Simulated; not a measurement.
# O10RbNb3Sr2, PBE: a self-consistent calculation at fixed positions

Program: an electronic-structure code (development build), plane waves with its own PAW datasets. The cell matches entry 1526803 of the Crystallography Open Database, at 1.000 times its volume per atom.

## Input

Lengths are in Å, energies in eV and positions fractional. Keys for the starting density, mixing and convergence are left out.

```yaml
crystal:
  lattice:
    - [3.8944, 0.0, 0.0]
    - [0.0, 3.8944, 0.0]
    - [0.0, 0.0, 15.271]
  atoms:
    - { symbol: O, position: [0.0, 0.5, 0.265], spin: 0.0 }
    - { symbol: O, position: [0.5, 0.0, 0.265], spin: 0.0 }
    - { symbol: O, position: [0.0, 0.5, 0.735], spin: 0.0 }
    - { symbol: O, position: [0.5, 0.0, 0.735], spin: 0.0 }
    - { symbol: O, position: [0.0, 0.0, 0.4], spin: 0.0 }
    - { symbol: O, position: [0.0, 0.0, 0.6], spin: 0.0 }
    - { symbol: Rb, position: [0.5, 0.5, 0.5], spin: 0.0 }
    - { symbol: O, position: [0.0, 0.5, 0.0], spin: 0.0 }
    - { symbol: O, position: [0.5, 0.0, 0.0], spin: 0.0 }
    - { symbol: Nb, position: [0.0, 0.0, 0.0], spin: 1.0 }
    - { symbol: Nb, position: [0.0, 0.0, 0.2887], spin: 1.0 }
    - { symbol: Nb, position: [0.0, 0.0, 0.7113], spin: 1.0 }
    - { symbol: Sr, position: [0.5, 0.5, 0.1461], spin: 0.0 }
    - { symbol: Sr, position: [0.5, 0.5, 0.8539], spin: 0.0 }
    - { symbol: O, position: [0.0, 0.0, 0.129], spin: 0.0 }
    - { symbol: O, position: [0.0, 0.0, 0.871], spin: 0.0 }
kpoints:
  mp_grid: { grid: [5, 5, 2], shift: [0.5, 0.5, 0.5] }
magnetization:
  spin_polarized: true
scf:
  occupations: { method: fermi_dirac }
hamiltonian:
  pseudopotentials: { kind: paw }
  xc: pbe
basis:
  ecutwfc: 420
```

## Result

- Free energy: -29706.6574 eV per cell, -1856.6661 eV per atom (its zero depends on the PAW datasets)
- Energy extrapolated to zero smearing: -29706.6574 eV per cell
- Valence electrons: 128
- k-points at the start of the run: 6
- Spin: collinear, with every site's spin moment under 0.01 μB

Electrons near each atom are the smooth valence density's integral over a sphere (radii in Å: O 0.95, Rb 1.40, Nb 1.40, Sr 1.40). The spheres may overlap, only waves up to 11 Å⁻¹ are summed, and the values aren't ionic charges.

| Atom | Electrons |
|---|---|
| O 1 | 5.79 |
| O 2 | 5.79 |
| O 3 | 5.79 |
| O 4 | 5.79 |
| O 5 | 5.80 |
| O 6 | 5.80 |
| Rb 7 | 7.44 |
| O 8 | 5.82 |
| O 9 | 5.82 |
| Nb 10 | 12.36 |
| Nb 11 | 12.56 |
| Nb 12 | 12.56 |
| Sr 13 | 8.05 |
| Sr 14 | 8.05 |
| O 15 | 5.71 |
| O 16 | 5.71 |

Long-wave Fourier components of the smooth valence density, as its integral over the cell times exp(-iG·r), in electrons:

| h k l | d, Å | Re | Im |
|---|---|---|---|
| 0 0 1 | 15.271 | 17.7 | 0.00 |
| 0 0 2 | 7.636 | -13.8 | 0.00 |
| 0 0 3 | 5.090 | 15.2 | 0.00 |
| 0 1 0 | 3.894 | 28.3 | 0.00 |
| 1 0 0 | 3.894 | 28.3 | 0.00 |
| 0 0 4 | 3.818 | 23.4 | 0.00 |
| 0 1 1 | 3.774 | 1.22 | 0.00 |
| 0 1 -1 | 3.774 | 1.22 | 0.00 |
| 1 0 1 | 3.774 | 1.22 | 0.00 |
| 1 0 -1 | 3.774 | 1.22 | 0.00 |
| 0 1 2 | 3.469 | -5.32 | 0.00 |
| 0 1 -2 | 3.469 | -5.32 | 0.00 |
| 1 0 2 | 3.469 | -5.32 | 0.00 |
| 1 0 -2 | 3.469 | -5.32 | 0.00 |

This state isn't known to be the ground state.
